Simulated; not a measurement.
# Tb2O3, r2SCAN: a self-consistent calculation at fixed positions

Program: an electronic-structure code (development build), plane waves with its own PAW datasets. The cell is a known structure type with other elements put in, at an estimated volume. It was generated, and needn't be a real material.

## Input

Lengths are in Å, energies in eV and positions fractional. Keys for the starting density, mixing and convergence are left out.

```yaml
crystal:
  lattice:
    - [3.756814, 0.0, 0.0]
    - [-1.878407, 3.253498, 0.0]
    - [0.0, 0.0, 5.867602]
  atoms:
    - { symbol: Tb, position: [0.3333, 0.6667, 0.25] }
    - { symbol: Tb, position: [0.6667, 0.3333, 0.75] }
    - { symbol: O, position: [0.25, 0.25, 0.0] }
    - { symbol: O, position: [0.75, 0.0, 0.0] }
    - { symbol: O, position: [0.0, 0.75, 0.0] }
kpoints:
  mp_grid: { grid: [6, 6, 3], shift: [0.0, 0.0, 0.5] }
magnetization:
  spin_polarized: false
scf:
  occupations: { method: fermi_dirac }
  lower_state_search: standard
hamiltonian:
  pseudopotentials: { kind: paw }
  xc: r2scan
basis:
  ecutwfc: 500
```

## Result

- Free energy: -21601.9298 eV per cell, -4320.3860 eV per atom (its zero depends on the PAW datasets)
- Energy extrapolated to zero smearing: -21601.8339 eV per cell
- Valence electrons: 56
- k-points at the start of the run: 34
- Spin: not polarised

Electrons near each atom are the smooth valence density's integral over a sphere (radii in Å: Tb 1.40, O 0.95). The spheres may overlap, only waves up to 11 Å⁻¹ are summed, and the values aren't ionic charges.

| Atom | Electrons |
|---|---|
| Tb 1 | 17.37 |
| Tb 2 | 17.37 |
| O 3 | 5.87 |
| O 4 | 5.87 |
| O 5 | 5.87 |

Long-wave Fourier components of the smooth valence density, as the integral over the cell of the density times exp(-iG·r), in electrons:

| h k l | d, Å | Re | Im |
|---|---|---|---|
| 0 0 1 | 5.868 | 16.6 | 0.00 |
| 0 1 0 | 3.253 | -7.84 | 0.00 |
| 1 0 0 | 3.253 | -7.84 | 0.00 |
| 1 -1 0 | 3.253 | -7.86 | 0.00 |
| 0 0 2 | 2.934 | -9.58 | 0.00 |
| 0 1 1 | 2.845 | 23.4 | 0.00 |
| 0 1 -1 | 2.845 | -15.4 | 0.00 |
| 1 0 1 | 2.845 | -15.4 | 0.00 |
| 1 0 -1 | 2.845 | 23.4 | 0.00 |
| 1 -1 1 | 2.845 | 23.4 | 0.00 |
| 1 -1 -1 | 2.845 | -15.4 | 0.00 |
| 0 1 2 | 2.179 | 11.8 | 0.00 |
| 0 1 -2 | 2.179 | 11.8 | 0.00 |
| 1 0 2 | 2.179 | 11.8 | 0.00 |

This state isn't known to be the ground state. Spin polarisation was switched off, and a magnetic state may lie much lower.
